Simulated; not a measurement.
# Tb4Ge12, a composed functional: a self-consistent calculation at fixed positions

Program: an electronic-structure code (development build), plane waves with its own PAW datasets. The cell is a known structure type with other elements put in, at an estimated volume. It was generated, and needn't be a real material.

## Input

Lengths are in Å, energies in eV and positions fractional. Keys for the starting density, mixing and convergence are left out.

```yaml
crystal:
  lattice:
    - [0.0, 7.554437, 0.0]
    - [7.554437, 0.0, 0.0]
    - [3.777218, 3.777218, -5.85328]
  atoms:
    - { symbol: Tb, position: [0.82894, 0.82894, 0.34212] }
    - { symbol: Tb, position: [0.17106, 0.17106, 0.65788] }
    - { symbol: Tb, position: [0.75, 0.25, 0.5] }
    - { symbol: Tb, position: [0.25, 0.75, 0.5] }
    - { symbol: Ge, position: [0.33724, 0.0, 0.0] }
    - { symbol: Ge, position: [0.0, 0.66276, 0.0] }
    - { symbol: Ge, position: [0.66276, 0.0, 0.0] }
    - { symbol: Ge, position: [0.0, 0.33724, 0.0] }
    - { symbol: Ge, position: [0.21181, 0.57725, 0.21094] }
    - { symbol: Ge, position: [0.57725, 0.57725, 0.21094] }
    - { symbol: Ge, position: [0.57725, 0.21181, 0.21094] }
    - { symbol: Ge, position: [0.21181, 0.21181, 0.21094] }
    - { symbol: Ge, position: [0.78819, 0.78819, 0.78906] }
    - { symbol: Ge, position: [0.42275, 0.78819, 0.78906] }
    - { symbol: Ge, position: [0.42275, 0.42275, 0.78906] }
    - { symbol: Ge, position: [0.78819, 0.42275, 0.78906] }
kpoints:
  mp_grid: { grid: [3, 3, 3], shift: [0.0, 0.0, 0.0] }
magnetization:
  spin_polarized: false
scf:
  occupations: { method: fermi_dirac }
  lower_state_search: "off"
hamiltonian:
  pseudopotentials: { kind: paw }
  xc: { exchange: { slater: 0.36, pbe: 0.64 }, correlation: lyp }
basis:
  ecutwfc: 420
```

## Result

- Free energy: -90359.6463 eV per cell, -5647.4779 eV per atom (its zero depends on the PAW datasets)
- Energy extrapolated to zero smearing: -90357.9744 eV per cell
- Valence electrons: 244
- k-points at the start of the run: 6
- Spin: not polarised

Electrons near each atom are the smooth valence density's integral over a sphere (radii in Å: Tb 1.40, Ge 1.40). The spheres may overlap, only waves up to 11 Å⁻¹ are summed, and the values aren't ionic charges.

| Atom | Electrons |
|---|---|
| Tb 1 | 16.82 |
| Tb 2 | 16.82 |
| Tb 3 | 16.90 |
| Tb 4 | 16.90 |
| Ge 5 | 13.12 |
| Ge 6 | 13.12 |
| Ge 7 | 13.12 |
| Ge 8 | 13.12 |
| Ge 9 | 13.02 |
| Ge 10 | 13.02 |
| Ge 11 | 13.02 |
| Ge 12 | 13.02 |
| Ge 13 | 13.02 |
| Ge 14 | 13.02 |
| Ge 15 | 13.02 |
| Ge 16 | 13.02 |

Long-wave Fourier components of the smooth valence density, as its integral over the cell times exp(-iG·r), in electrons:

| h k l | d, Å | Re | Im |
|---|---|---|---|
| 0 1 0 | 6.348 | -4.84 | 0.00 |
| 0 1 1 | 6.348 | -4.84 | 0.00 |
| 1 0 0 | 6.348 | -4.84 | 0.00 |
| 1 0 1 | 6.348 | -4.84 | 0.00 |
| 0 0 1 | 5.853 | 23.9 | 0.00 |
| 1 1 1 | 5.342 | -9.06 | 0.00 |
| 1 -1 0 | 5.342 | -9.06 | 0.00 |
| 1 1 0 | 3.946 | -6.84 | 0.00 |
| 1 1 2 | 3.946 | -6.84 | 0.00 |
| 1 -1 1 | 3.946 | -6.84 | 0.00 |
| 1 -1 -1 | 3.946 | -6.84 | 0.00 |
| 0 2 1 | 3.777 | 8.25 | 0.00 |
| 2 0 1 | 3.777 | 8.25 | 0.00 |
| 0 1 -1 | 3.467 | -1.61 | 0.00 |

This state isn't known to be the ground state.
